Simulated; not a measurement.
# Rh2La, r2SCAN: a self-consistent calculation at fixed positions

Program: an electronic-structure code (development build), plane waves with its own PAW datasets. The cell is a known structure type with other elements put in, at an estimated volume. It was generated, and needn't be a real material.

## Input

Lengths are in Å, energies in eV and positions fractional. Keys for the starting density, mixing and convergence are left out.

```yaml
crystal:
  lattice:
    - [3.795701, 0.0, 0.0]
    - [-1.89785, 3.287176, 0.0]
    - [0.0, 0.0, 4.073193]
  atoms:
    - { symbol: Rh, position: [0.3333, 0.6667, 0.5] }
    - { symbol: Rh, position: [0.6666, 0.3333, 0.5] }
    - { symbol: La, position: [0.0, 0.0, 0.0] }
kpoints:
  mp_grid: { grid: [6, 6, 5], shift: [0.0, 0.0, 0.5] }
magnetization:
  spin_polarized: false
scf:
  occupations: { method: fermi_dirac, width: 0.0399 }
  lower_state_search: "off"
hamiltonian:
  pseudopotentials: { kind: paw }
  xc: r2scan
basis:
  ecutwfc: 500
```

## Result

- Free energy: -19093.8186 eV per cell, -6364.6062 eV per atom (its zero depends on the PAW datasets)
- Energy extrapolated to zero smearing: -19093.8114 eV per cell
- Valence electrons: 45
- k-points at the start of the run: 39
- Spin: not polarised

Electrons near each atom are the smooth valence density's integral over a sphere (radii in Å: Rh 1.40, La 1.40). The spheres may overlap, only waves up to 11 Å⁻¹ are summed, and the values aren't ionic charges.

| Atom | Electrons |
|---|---|
| Rh 1 | 17.40 |
| Rh 2 | 17.40 |
| La 3 | 8.50 |

Long-wave Fourier components of the smooth valence density, as the integral over the cell of the density times exp(-iG·r), in electrons:

| h k l | d, Å | Re | Im |
|---|---|---|---|
| 0 0 1 | 4.073 | -20.1 | 0.00 |
| 0 1 0 | 3.287 | -6.83 | 0.00 |
| 1 0 0 | 3.287 | -6.84 | 0.00 |
| 1 -1 0 | 3.287 | -6.84 | 0.00 |
| 0 1 1 | 2.558 | 12.1 | 0.00 |
| 0 1 -1 | 2.558 | 12.1 | 0.00 |
| 1 0 1 | 2.558 | 12.1 | 0.00 |
| 1 0 -1 | 2.558 | 12.1 | 0.00 |
| 1 -1 1 | 2.558 | 12.1 | 0.00 |
| 1 -1 -1 | 2.558 | 12.1 | 0.00 |
| 0 0 2 | 2.037 | 14.9 | 0.00 |
| 1 1 0 | 1.898 | 13.4 | 0.00 |
| 1 -2 0 | 1.898 | 13.4 | 0.00 |
| 2 -1 0 | 1.898 | 13.4 | 0.01 |

This state isn't known to be the ground state.
